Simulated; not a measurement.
# Si2Pt2Th, ωPBEh: a self-consistent calculation at fixed positions

Program: an electronic-structure code (development build), plane waves with its own PAW datasets. The cell is strained, with displaced atoms. It was generated, and needn't be a real material.

## Input

Lengths are in Å, energies in eV and positions fractional. Keys for the starting density, mixing and convergence are left out.

```yaml
crystal:
  lattice:
    - [-0.003667, 4.348541, 0.04293]
    - [4.338352, -0.003667, -0.021896]
    - [2.192516, 2.12308, -4.994666]
  atoms:
    - { symbol: Si, position: [0.369303, 0.380109, 0.242129] }
    - { symbol: Si, position: [0.622328, 0.606261, 0.767356] }
    - { symbol: Pt, position: [0.746133, 0.275478, 0.490241] }
    - { symbol: Pt, position: [0.253399, 0.75487, 0.494672] }
    - { symbol: Th, position: [0.013388, 0.976939, 0.992609] }
kpoints:
  mp_grid: { grid: [3, 3, 2], shift: [0, 0, 0] }
magnetization:
  spin_polarized: false
scf:
  occupations: { method: fermi_dirac }
hamiltonian:
  pseudopotentials: { kind: paw }
  xc: wpbeh
basis:
  ecutwfc: 420
```

## Result

The hybrid ran on the mesh above. Its free energy and density were then corrected to a 5×5×4 mesh, by adding the change that a PBE run showed between the two meshes.

- Free energy: -39528.8191 eV per cell, -7905.7638 eV per atom (its zero depends on the PAW datasets)
- Valence electrons: 56
- k-points at the start of the run: 10
- Spin: not polarised

Electrons near each atom are the smooth valence density's integral over a sphere (radii in Å: Si 1.40, Pt 1.40, Th 1.40). The spheres may overlap, only waves up to 11 Å⁻¹ are summed, and the values aren't ionic charges.

| Atom | Electrons |
|---|---|
| Si 1 | 3.68 |
| Si 2 | 3.58 |
| Pt 3 | 17.16 |
| Pt 4 | 17.15 |
| Th 5 | 8.38 |

Long-wave Fourier components of the smooth valence density, as its integral over the cell times exp(-iG·r), in electrons:

| h k l | d, Å | Re | Im |
|---|---|---|---|
| 0 0 1 | 5.004 | -21.7 | -1.08 |
| 1 0 0 | 4.017 | 2.62 | -0.59 |
| 0 1 1 | 3.995 | 4.44 | 1.06 |
| 0 1 0 | 3.966 | 1.19 | 0.93 |
| 1 0 1 | 3.959 | 3.92 | -0.18 |
| 1 -1 0 | 3.073 | -16.1 | -3.11 |
| 1 1 1 | 3.069 | -16.2 | 1.56 |
| 1 0 -1 | 2.672 | 3.83 | -0.33 |
| 0 1 2 | 2.658 | 2.83 | 0.64 |
| 1 -1 -1 | 2.644 | 21.7 | 0.22 |
| 0 1 -1 | 2.632 | 4.87 | 0.10 |
| 1 1 0 | 2.624 | 21.6 | -1.61 |
| 1 0 2 | 2.622 | 2.40 | -0.09 |
| 1 1 2 | 2.608 | 21.5 | 0.41 |

This state isn't known to be the ground state.
